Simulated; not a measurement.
# Si4Gd4Co2, PBE +U: a self-consistent calculation at fixed positions

Program: an electronic-structure code (development build), plane waves with its own PAW datasets. The cell is strained, with displaced atoms. It was generated, and needn't be a real material.

## Input

Lengths are in Å, energies in eV and positions fractional. Keys for the starting density, mixing and convergence are left out.

```yaml
crystal:
  lattice:
    - [0.019118, 4.295972, -0.068191]
    - [5.411085, -2.12373, -0.055976]
    - [-0.230028, 2.290505, -9.029398]
  atoms:
    - { symbol: Si, position: [0.347085, 0.253842, 0.566386] }
    - { symbol: Si, position: [0.655208, 0.735035, 0.432201] }
    - { symbol: Gd, position: [0.19202, 0.274462, 0.893248], spin: 7.0 }
    - { symbol: Gd, position: [0.8132, 0.717588, 0.100045], spin: 7.0 }
    - { symbol: Gd, position: [0.988927, 0.657507, 0.672967], spin: 7.0 }
    - { symbol: Gd, position: [0.004305, 0.327952, 0.332899], spin: 7.0 }
    - { symbol: Co, position: [0.260349, 0.936433, 0.390002], spin: 3.0 }
    - { symbol: Co, position: [0.717154, 0.079645, 0.621377], spin: 3.0 }
    - { symbol: Si, position: [0.511216, 0.867456, 0.881911] }
    - { symbol: Si, position: [0.498685, 0.128037, 0.128827] }
kpoints:
  mp_grid: { grid: [5, 4, 2], shift: [0.5, 0.0, 0.0] }
magnetization:
  spin_polarized: true
scf:
  occupations: { method: fermi_dirac }
hamiltonian:
  pseudopotentials: { kind: paw }
  xc: pbe
  hubbard:
    projectors: all-electron-ortho-atomic
    sites:
      - { species: Co, l: d, u_eff: 2.76 }
      - { species: Gd, l: f, u_eff: 7.13 }
basis:
  ecutwfc: 420
```

## Result

- Free energy: -50126.8306 eV per cell, -5012.6831 eV per atom (its zero depends on the PAW datasets)
- Energy extrapolated to zero smearing: -50126.7558 eV per cell
- Valence electrons: 122
- k-points at the start of the run: 22
- Spin: collinear
- Total spin moment of the cell: about 30.0 μB

Electrons near each atom are the smooth valence density's integral over a sphere (radii in Å: Si 1.40, Gd 1.40, Co 1.39). The spheres may overlap, only waves up to 11 Å⁻¹ are summed, and the values aren't ionic charges. The spin moments are the program's own, from other spheres that don't overlap.

| Atom | Electrons | Spin moment, μB |
|---|---|---|
| Si 1 | 3.49 | -0.02 |
| Si 2 | 3.39 | -0.02 |
| Gd 3 | 15.69 | 7.26 |
| Gd 4 | 15.70 | 7.22 |
| Gd 5 | 15.71 | 7.15 |
| Gd 6 | 15.71 | 7.11 |
| Co 7 | 16.68 | 1.50 |
| Co 8 | 16.63 | -1.55 |
| Si 9 | 3.31 | -0.06 |
| Si 10 | 3.29 | -0.06 |

Long-wave Fourier components of the smooth valence density, as its integral over the cell times exp(-iG·r), in electrons:

| h k l | d, Å | Re | Im |
|---|---|---|---|
| 0 0 1 | 8.995 | -15.3 | 1.53 |
| 0 1 0 | 5.421 | 10.9 | -2.18 |
| 0 1 -1 | 4.664 | -18.1 | 2.33 |
| 0 1 1 | 4.622 | -10.8 | 1.28 |
| 0 0 2 | 4.497 | -0.68 | 0.64 |
| 1 0 1 | 3.931 | -6.85 | -0.31 |
| 1 -1 1 | 3.913 | 24.1 | -1.22 |
| 1 0 0 | 3.889 | 24.6 | 0.26 |
| 1 -1 0 | 3.859 | -5.14 | -2.51 |
| 0 1 -2 | 3.479 | -14.7 | 0.07 |
| 0 1 2 | 3.444 | 30.4 | 2.71 |
| 1 0 2 | 3.371 | 34.2 | 0.74 |
| 1 -1 2 | 3.368 | 0.84 | 1.96 |
| 1 0 -1 | 3.292 | 2.73 | 1.97 |

This state isn't known to be the ground state.
